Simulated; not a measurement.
# OsF6K, PBE: a self-consistent calculation at fixed positions

Program: an electronic-structure code (development build), plane waves with its own PAW datasets. The cell is a slab in vacuum. It was generated, and needn't be a real material.

## Input

Lengths are in Å, energies in eV and positions fractional. Keys for the starting density, mixing and convergence are left out.

```yaml
crystal:
  lattice:
    - [5.206547, 0.0, 0.0]
    - [-0.69962, 4.940072, 0.0]
    - [0.0, 0.0, 21.04833076]
  atoms:
    - { symbol: Os, position: [0.970853, 0.965076, 0.43088588] }
    - { symbol: F, position: [0.682839, 0.740795, 0.43625318] }
    - { symbol: F, position: [0.9675, 0.500199, 0.60308869] }
    - { symbol: F, position: [0.663714, 0.930119, 0.59071841] }
    - { symbol: F, position: [0.283058, 0.233926, 0.39691131] }
    - { symbol: F, position: [0.845009, 0.182925, 0.46910927] }
    - { symbol: F, position: [0.153102, 0.808769, 0.48645585] }
    - { symbol: K, position: [0.428149, 0.367301, 0.53913897] }
kpoints:
  mp_grid: { grid: [4, 4, 1], shift: [0.5, 0.0, 0.0] }
magnetization:
  spin_polarized: false
scf:
  occupations: { method: fermi_dirac }
hamiltonian:
  pseudopotentials: { kind: paw }
  xc: pbe
basis:
  ecutwfc: 420
```

## Result

- Free energy: -17762.0701 eV per cell, -2220.2588 eV per atom (its zero depends on the PAW datasets)
- Energy extrapolated to zero smearing: -17761.7987 eV per cell
- Valence electrons: 67
- k-points at the start of the run: 8
- Spin: not polarised

Electrons near each atom are the smooth valence density's integral over a sphere (radii in Å: Os 1.40, F 0.96, K 1.40). The spheres may overlap, only waves up to 11 Å⁻¹ are summed, and the values aren't ionic charges.

| Atom | Electrons |
|---|---|
| Os 1 | 16.86 |
| F 2 | 6.81 |
| F 3 | 6.44 |
| F 4 | 6.46 |
| F 5 | 6.62 |
| F 6 | 7.07 |
| F 7 | 6.78 |
| K 8 | 7.78 |

Long-wave Fourier components of the smooth valence density, as its integral over the cell times exp(-iG·r), in electrons:

| h k l | d, Å | Re | Im |
|---|---|---|---|
| 0 0 1 | 21.048 | -60.0 | -5.16 |
| 0 0 2 | 10.524 | 41.4 | 9.65 |
| 0 0 3 | 7.016 | -17.8 | -12.9 |
| 0 0 4 | 5.262 | -3.20 | 14.7 |
| 1 0 0 | 5.155 | 12.4 | 5.68 |
| 1 0 1 | 5.007 | -14.1 | -8.85 |
| 1 0 -1 | 5.007 | -7.75 | -1.42 |
| 0 1 0 | 4.940 | 12.0 | 0.51 |
| 0 1 1 | 4.809 | -12.4 | -8.67 |
| 0 1 -1 | 4.809 | -9.97 | 6.92 |
| 1 0 2 | 4.630 | 11.3 | 11.0 |
| 1 0 -2 | 4.630 | 3.15 | -4.03 |
| 0 1 2 | 4.472 | 9.71 | 15.1 |
| 0 1 -2 | 4.472 | 7.67 | -11.8 |

This state isn't known to be the ground state.
